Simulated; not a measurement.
# Zr2Cl6, a composed functional: a self-consistent calculation at fixed positions

Program: an electronic-structure code (development build), plane waves with its own PAW datasets. The cell is a known structure type with other elements put in, at an estimated volume. It was generated, and needn't be a real material.

## Input

Lengths are in Å, energies in eV and positions fractional. Keys for the starting density, mixing and convergence are left out.

```yaml
crystal:
  lattice:
    - [3.185082, 5.51672, 0.0]
    - [-3.185082, 5.51672, 0.0]
    - [0.0, 0.0, 5.834192]
  atoms:
    - { symbol: Zr, position: [0.0, 0.0, 0.0] }
    - { symbol: Zr, position: [0.0, 0.0, 0.5] }
    - { symbol: Cl, position: [0.325, 0.675, 0.25] }
    - { symbol: Cl, position: [0.325, 0.0, 0.75] }
    - { symbol: Cl, position: [0.0, 0.325, 0.25] }
    - { symbol: Cl, position: [0.675, 0.325, 0.75] }
    - { symbol: Cl, position: [0.675, 0.0, 0.25] }
    - { symbol: Cl, position: [0.0, 0.675, 0.75] }
kpoints:
  mp_grid: { grid: [2, 2, 2], shift: [0, 0, 0] }
magnetization:
  spin_polarized: false
scf:
  occupations: { method: gaussian, width: 0.0482 }
hamiltonian:
  pseudopotentials: { kind: paw }
  xc:
    exchange: pbe
    correlation: pbe
    exx: { coeff: 0.136, omega: 0.166 }
basis:
  ecutwfc: 420
```

## Result

The hybrid ran on the mesh above. Its free energy and density were then corrected to a 3×3×3 mesh, by adding the change that a PBE run showed between the two meshes.

- Free energy: -14863.1145 eV per cell, -1857.8893 eV per atom (its zero depends on the PAW datasets)
- Valence electrons: 66
- k-points at the start of the run: 4
- Spin: not polarised

Electrons near each atom are the smooth valence density's integral over a sphere (radii in Å: Zr 1.40, Cl 1.28). The spheres may overlap, only waves up to 11 Å⁻¹ are summed, and the values aren't ionic charges.

| Atom | Electrons |
|---|---|
| Zr 1 | 10.12 |
| Zr 2 | 10.12 |
| Cl 3 | 6.28 |
| Cl 4 | 6.28 |
| Cl 5 | 6.28 |
| Cl 6 | 6.28 |
| Cl 7 | 6.28 |
| Cl 8 | 6.28 |

Long-wave Fourier components of the smooth valence density, as its integral over the cell times exp(-iG·r), in electrons:

| h k l | d, Å | Re | Im |
|---|---|---|---|
| 0 1 0 | 5.517 | 19.6 | 0.00 |
| 1 0 0 | 5.517 | 19.6 | 0.00 |
| 1 1 0 | 5.517 | 19.6 | 0.00 |
| 1 2 0 | 3.185 | 1.49 | 0.00 |
| 1 -1 0 | 3.185 | 1.49 | 0.00 |
| 2 1 0 | 3.185 | 1.49 | 0.00 |
| 0 0 2 | 2.917 | -9.27 | 0.00 |
| 1 2 1 | 2.796 | 16.4 | 0.00 |
| 1 2 -1 | 2.796 | -16.4 | 0.00 |
| 1 -1 1 | 2.796 | 16.4 | 0.00 |
| 1 -1 -1 | 2.796 | -16.4 | 0.00 |
| 2 1 1 | 2.796 | -16.4 | 0.00 |
| 2 1 -1 | 2.796 | 16.4 | 0.00 |
| 0 2 0 | 2.758 | 9.62 | 0.00 |

This state isn't known to be the ground state.
